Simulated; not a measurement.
# Se2Mn, PBEsol: a self-consistent calculation at fixed positions

Program: an electronic-structure code (development build), plane waves with its own PAW datasets. The cell is a crystal's, with a point defect. It was generated, and needn't be a real material.

## Input

Lengths are in Å, energies in eV and positions fractional. Keys for the starting density, mixing and convergence are left out.

```yaml
crystal:
  lattice:
    - [-2.827016, 5.603779, 2.859885]
    - [2.763718, -0.016126, 2.82884]
    - [2.74291, 2.757496, 0.004681]
  atoms:
    - { symbol: Se, position: [0.255659, 0.740057, 0.488755] }
    - { symbol: Se, position: [0.762014, 0.2395, 0.508822] }
    - { symbol: Mn, position: [0.029477, 0.980533, 0.986693] }
kpoints:
  mp_grid: { grid: [3, 5, 6], shift: [0.5, 0.5, 0.5] }
magnetization:
  spin_polarized: false
scf:
  occupations: { method: gaussian, width: 0.2247 }
  lower_state_search: "off"
hamiltonian:
  pseudopotentials: { kind: paw }
  xc: pbesol
basis:
  ecutwfc: 420
```

## Result

- Free energy: -14714.9866 eV per cell, -4904.9955 eV per atom (its zero depends on the PAW datasets)
- Energy extrapolated to zero smearing: -14714.8717 eV per cell
- Valence electrons: 47
- k-points at the start of the run: 45
- Spin: not polarised

Electrons near each atom are the smooth valence density's integral over a sphere (radii in Å: Se 1.40, Mn 1.40). The spheres may overlap, only waves up to 11 Å⁻¹ are summed, and the values aren't ionic charges.

| Atom | Electrons |
|---|---|
| Se 1 | 14.69 |
| Se 2 | 14.60 |
| Mn 3 | 13.89 |

Long-wave Fourier components of the smooth valence density, as its integral over the cell times exp(-iG·r), in electrons:

| h k l | d, Å | Re | Im |
|---|---|---|---|
| 1 0 0 | 6.520 | 14.0 | -2.53 |
| 0 1 0 | 3.401 | 11.0 | 1.37 |
| 1 0 1 | 3.338 | 8.95 | -1.01 |
| 0 1 1 | 3.329 | 12.1 | 2.33 |
| 2 0 0 | 3.260 | -12.5 | -1.40 |
| 1 -1 0 | 3.236 | -12.2 | -0.58 |
| 1 1 1 | 3.211 | -11.8 | -0.14 |
| 0 0 1 | 3.204 | -11.8 | 0.73 |
| 1 1 0 | 2.834 | 30.7 | -0.44 |
| 2 0 1 | 2.783 | 29.6 | -4.88 |
| 1 -1 -1 | 2.769 | 29.2 | -6.32 |
| 2 1 1 | 2.575 | 7.15 | -1.43 |
| 2 -1 0 | 2.569 | 7.30 | -4.24 |
| 1 0 -1 | 2.563 | 9.71 | -2.51 |

This state isn't known to be the ground state.
